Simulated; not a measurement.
# S4Bi4Cl4, r2SCAN: a self-consistent calculation at fixed positions

Program: an electronic-structure code (development build), plane waves with its own PAW datasets. The cell is a crystal's, with a point defect. It was generated, and needn't be a real material. It carries a charge of +1 e.

## Input

Lengths are in Å, energies in eV and positions fractional. Keys for the starting density, mixing and convergence are left out.

```yaml
crystal:
  lattice:
    - [7.92675, -0.204047, 0.012362]
    - [-0.105185, 3.984738, -0.018769]
    - [0.015937, -0.046938, 10.446255]
  atoms:
    - { symbol: S, position: [0.807914, 0.197944, 0.967261] }
    - { symbol: Bi, position: [0.675087, 0.673128, 0.43385] }
    - { symbol: S, position: [0.329556, 0.27219, 0.531633] }
    - { symbol: S, position: [0.187953, 0.696538, 0.042883] }
    - { symbol: S, position: [0.123472, 0.302931, 0.848976] }
    - { symbol: Bi, position: [0.359322, 0.657173, 0.382857] }
    - { symbol: Bi, position: [0.631316, 0.277845, 0.65649] }
    - { symbol: Bi, position: [0.857083, 0.766342, 0.149783] }
    - { symbol: Cl, position: [0.527904, 0.267979, 0.202611] }
    - { symbol: Cl, position: [0.011174, 0.762046, 0.706513] }
    - { symbol: Cl, position: [0.027335, 0.226292, 0.338119] }
    - { symbol: Cl, position: [0.487572, 0.736831, 0.801196] }
kpoints:
  mp_grid: { grid: [3, 5, 2], shift: [0.5, 0.5, 0.5] }
magnetization:
  spin_polarized: true
scf:
  occupations: { method: fermi_dirac }
hamiltonian:
  pseudopotentials: { kind: paw }
  xc: r2scan
total_charge: 1
basis:
  ecutwfc: 500
```

## Result

- Free energy: -57606.4873 eV per cell, -4800.5406 eV per atom (its zero depends on the PAW datasets)
- Energy extrapolated to zero smearing: -57606.3845 eV per cell
- Valence electrons: 111
- k-points at the start of the run: 15
- Spin: collinear
- Total spin moment of the cell: about -0.5 μB

Electrons near each atom are the smooth valence density's integral over a sphere (radii in Å: S 1.32, Bi 1.40, Cl 1.28). The spheres may overlap, only waves up to 11 Å⁻¹ are summed, and the values aren't ionic charges. The spin moments are the program's own, from other spheres that don't overlap.

| Atom | Electrons | Spin moment, μB |
|---|---|---|
| S 1 | 5.02 | -0.26 |
| Bi 2 | 12.96 | 0.04 |
| S 3 | 5.47 | 0.02 |
| S 4 | 4.86 | 0.18 |
| S 5 | 4.69 | -0.43 |
| Bi 6 | 13.05 | 0.00 |
| Bi 7 | 12.64 | 0.01 |
| Bi 8 | 12.51 | 0.00 |
| Cl 9 | 6.15 | 0.00 |
| Cl 10 | 6.03 | -0.11 |
| Cl 11 | 6.13 | 0.02 |
| Cl 12 | 6.14 | 0.02 |

Long-wave Fourier components of the smooth valence density, as the integral over the cell of the density times exp(-iG·r), in electrons:

| h k l | d, Å | Re | Im |
|---|---|---|---|
| 0 0 1 | 10.446 | -15.3 | -8.76 |
| 1 0 0 | 7.919 | -10.2 | 12.5 |
| 1 0 1 | 6.319 | 20.5 | -2.02 |
| 1 0 -1 | 6.302 | 19.1 | 3.62 |
| 0 0 2 | 5.223 | -4.41 | 2.81 |
| 1 0 2 | 4.365 | 13.5 | -6.83 |
| 1 0 -2 | 4.354 | -16.7 | 3.38 |
| 0 1 0 | 3.981 | -12.5 | 10.3 |
| 2 0 0 | 3.959 | 0.17 | -2.20 |
| 0 1 -1 | 3.731 | -3.63 | -2.89 |
| 0 1 1 | 3.708 | 20.8 | 2.36 |
| 2 0 1 | 3.706 | 18.5 | 11.9 |
| 2 0 -1 | 3.699 | -14.6 | 1.71 |
| 1 -1 0 | 3.633 | 8.68 | -0.16 |

This state isn't known to be the ground state.
